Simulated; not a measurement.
# Se2Pd2Na2, r2SCAN: a self-consistent calculation at fixed positions

Program: an electronic-structure code (development build), plane waves with its own PAW datasets. The cell is a known structure type with other elements put in, then strained and with its atoms displaced. It was generated, and needn't be a real material.

## Input

Lengths are in Å, energies in eV and positions fractional. Keys for the starting density, mixing and convergence are left out.

```yaml
crystal:
  lattice:
    - [4.328652, 0.005567, -0.01377]
    - [-2.159504, 3.751707, -0.007805]
    - [-0.025576, -0.031506, 7.93687]
  atoms:
    - { symbol: Se, position: [0.23632, 0.585344, 0.797968] }
    - { symbol: Se, position: [0.735443, 0.352843, 0.253343] }
    - { symbol: Pd, position: [0.344972, 0.689667, 0.241761] }
    - { symbol: Pd, position: [0.677441, 0.314854, 0.743647] }
    - { symbol: Na, position: [0.049478, 0.04082, 0.999491] }
    - { symbol: Na, position: [0.026193, 0.993763, 0.485091] }
kpoints:
  mp_grid: { grid: [5, 5, 3], shift: [0.0, 0.5, 0.5] }
magnetization:
  spin_polarized: false
scf:
  occupations: { method: methfessel_paxton, width: 0.0723 }
  lower_state_search: "off"
hamiltonian:
  pseudopotentials: { kind: paw }
  xc: r2scan
basis:
  ecutwfc: 500
```

## Result

- Free energy: -27907.5173 eV per cell, -4651.2529 eV per atom (its zero depends on the PAW datasets)
- Energy extrapolated to zero smearing: -27907.5164 eV per cell
- Valence electrons: 86
- k-points at the start of the run: 38
- Spin: not polarised

Electrons near each atom are the smooth valence density's integral over a sphere (radii in Å: Se 1.40, Pd 1.40, Na 1.40). The spheres may overlap, only waves up to 11 Å⁻¹ are summed, and the values aren't ionic charges.

| Atom | Electrons |
|---|---|
| Se 1 | 15.34 |
| Se 2 | 15.21 |
| Pd 3 | 17.36 |
| Pd 4 | 17.44 |
| Na 5 | 8.33 |
| Na 6 | 8.23 |

Long-wave Fourier components of the smooth valence density, as its integral over the cell times exp(-iG·r), in electrons:

| h k l | d, Å | Re | Im |
|---|---|---|---|
| 0 0 1 | 7.937 | 4.39 | -1.43 |
| 0 0 2 | 3.968 | -36.1 | 6.60 |
| 0 1 0 | 3.754 | -14.4 | -4.95 |
| 1 0 0 | 3.754 | 0.35 | -2.41 |
| 1 -1 0 | 3.746 | -18.5 | 0.82 |
| 1 0 -1 | 3.406 | -0.75 | -8.74 |
| 0 1 -1 | 3.404 | -11.6 | 4.54 |
| 1 -1 -1 | 3.390 | -4.76 | 4.53 |
| 1 -1 1 | 3.385 | 1.35 | 5.33 |
| 0 1 1 | 3.384 | 5.38 | -2.57 |
| 1 0 1 | 3.381 | 0.65 | -2.74 |
| 1 0 -2 | 2.740 | 17.8 | -8.21 |
| 0 1 -2 | 2.738 | 36.4 | 5.59 |
| 1 -1 -2 | 2.726 | 41.7 | -1.01 |

This state isn't known to be the ground state.
